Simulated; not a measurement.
# Mg2Pd4La4, a composed functional: a self-consistent calculation at fixed positions

Program: an electronic-structure code (development build), plane waves with its own PAW datasets. The cell is a known structure type with other elements put in, at an estimated volume. It was generated, and needn't be a real material.

## Input

Lengths are in Å, energies in eV and positions fractional. Keys for the starting density, mixing and convergence are left out.

```yaml
crystal:
  lattice:
    - [7.905884, 0.0, 0.0]
    - [0.0, 7.905884, 0.0]
    - [0.0, 0.0, 3.945374]
  atoms:
    - { symbol: Mg, position: [0.0, 0.0, 0.0] }
    - { symbol: Mg, position: [0.5, 0.5, 0.0] }
    - { symbol: Pd, position: [0.36806, 0.86806, 0.0] }
    - { symbol: Pd, position: [0.13194, 0.36806, 0.0] }
    - { symbol: Pd, position: [0.63194, 0.13194, 0.0] }
    - { symbol: Pd, position: [0.86806, 0.63194, 0.0] }
    - { symbol: La, position: [0.16867, 0.66867, 0.5] }
    - { symbol: La, position: [0.33133, 0.16867, 0.5] }
    - { symbol: La, position: [0.83133, 0.33133, 0.5] }
    - { symbol: La, position: [0.66867, 0.83133, 0.5] }
kpoints:
  mp_grid: { grid: [1, 1, 3], shift: [0, 0, 0] }
magnetization:
  spin_polarized: false
scf:
  occupations: { method: fermi_dirac }
hamiltonian:
  pseudopotentials: { kind: paw }
  xc:
    exchange: pbe
    correlation: pbe
    exx: { coeff: 0.385, omega: 0.322 }
basis:
  ecutwfc: 420
```

## Result

The hybrid ran on the mesh above. Its free energy and density were then corrected to a 3×3×5 mesh, by adding the change that a PBE run showed between the two meshes.

- Free energy: -56791.6708 eV per cell, -5679.1671 eV per atom (its zero depends on the PAW datasets)
- Valence electrons: 136
- k-points at the start of the run: 2
- Spin: not polarised

Electrons near each atom are the smooth valence density's integral over a sphere (radii in Å: Mg 1.40, Pd 1.40, La 1.40). The spheres may overlap, only waves up to 11 Å⁻¹ are summed, and the values aren't ionic charges.

| Atom | Electrons |
|---|---|
| Mg 1 | 8.88 |
| Mg 2 | 8.88 |
| Pd 3 | 17.42 |
| Pd 4 | 17.42 |
| Pd 5 | 17.42 |
| Pd 6 | 17.42 |
| La 7 | 8.17 |
| La 8 | 8.17 |
| La 9 | 8.17 |
| La 10 | 8.17 |

Long-wave Fourier components of the smooth valence density, as its integral over the cell times exp(-iG·r), in electrons:

| h k l | d, Å | Re | Im |
|---|---|---|---|
| 1 1 0 | 5.590 | -18.8 | 0.00 |
| 1 -1 0 | 5.590 | -18.8 | 0.00 |
| 0 2 0 | 3.953 | -1.15 | 0.00 |
| 2 0 0 | 3.953 | -1.15 | 0.00 |
| 0 0 1 | 3.945 | 48.7 | 0.00 |
| 1 2 0 | 3.536 | 23.6 | 0.00 |
| 1 -2 0 | 3.536 | -23.6 | 0.00 |
| 2 1 0 | 3.536 | -23.6 | 0.00 |
| 2 -1 0 | 3.536 | 23.6 | 0.00 |
| 1 1 1 | 3.223 | -3.70 | 0.00 |
| 1 1 -1 | 3.223 | -3.70 | 0.00 |
| 1 -1 1 | 3.223 | -3.70 | 0.00 |
| 1 -1 -1 | 3.223 | -3.70 | 0.00 |
| 2 2 0 | 2.795 | 17.8 | 0.00 |

This state isn't known to be the ground state.
